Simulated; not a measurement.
# TeGa, r2SCAN: a self-consistent calculation at fixed positions

Program: an electronic-structure code (development build), plane waves with its own PAW datasets. The cell is a known structure type with other elements put in, at an estimated volume. It was generated, and needn't be a real material.

## Input

Lengths are in Å, energies in eV and positions fractional. Keys for the starting density, mixing and convergence are left out.

```yaml
crystal:
  lattice:
    - [0.0, 3.001477, 3.001477]
    - [3.001477, 0.0, 3.001477]
    - [3.001477, 3.001477, 0.0]
  atoms:
    - { symbol: Te, position: [0.5, 0.5, 0.5] }
    - { symbol: Ga, position: [0.0, 0.0, 0.0] }
kpoints:
  mp_grid: { grid: [5, 5, 5], shift: [0.0, 0.0, 0.0] }
magnetization:
  spin_polarized: false
scf:
  occupations: { method: fermi_dirac }
  lower_state_search: "off"
hamiltonian:
  pseudopotentials: { kind: paw }
  xc: r2scan
basis:
  ecutwfc: 500
```

## Result

- Free energy: -10785.4580 eV per cell, -5392.7290 eV per atom (its zero depends on the PAW datasets)
- Energy extrapolated to zero smearing: -10785.4335 eV per cell
- Valence electrons: 29
- k-points at the start of the run: 10
- Spin: not polarised

Electrons near each atom are the smooth valence density's integral over a sphere (radii in Å: Te 1.40, Ga 1.40). The spheres may overlap, only waves up to 11 Å⁻¹ are summed, and the values aren't ionic charges.

| Atom | Electrons |
|---|---|
| Te 1 | 14.05 |
| Ga 2 | 11.74 |

Long-wave Fourier components of the smooth valence density, as the integral over the cell of the density times exp(-iG·r), in electrons:

| h k l | d, Å | Re | Im |
|---|---|---|---|
| 0 0 1 | 3.466 | -0.82 | 0.00 |
| 0 1 0 | 3.466 | -0.82 | 0.00 |
| 1 0 0 | 3.466 | -0.82 | 0.00 |
| 1 1 1 | 3.466 | -0.82 | 0.00 |
| 0 1 1 | 3.002 | 18.4 | 0.00 |
| 1 0 1 | 3.002 | 18.4 | 0.00 |
| 1 1 0 | 3.002 | 18.4 | 0.00 |
| 1 2 1 | 2.122 | 13.7 | 0.00 |
| 2 1 1 | 2.122 | 13.7 | 0.00 |
| 0 1 -1 | 2.122 | 13.7 | 0.00 |
| 1 0 -1 | 2.122 | 13.7 | 0.00 |
| 1 1 2 | 2.122 | 13.7 | 0.00 |
| 1 -1 0 | 2.122 | 13.7 | 0.00 |
| 0 1 2 | 1.810 | 1.25 | 0.00 |

This state isn't known to be the ground state.
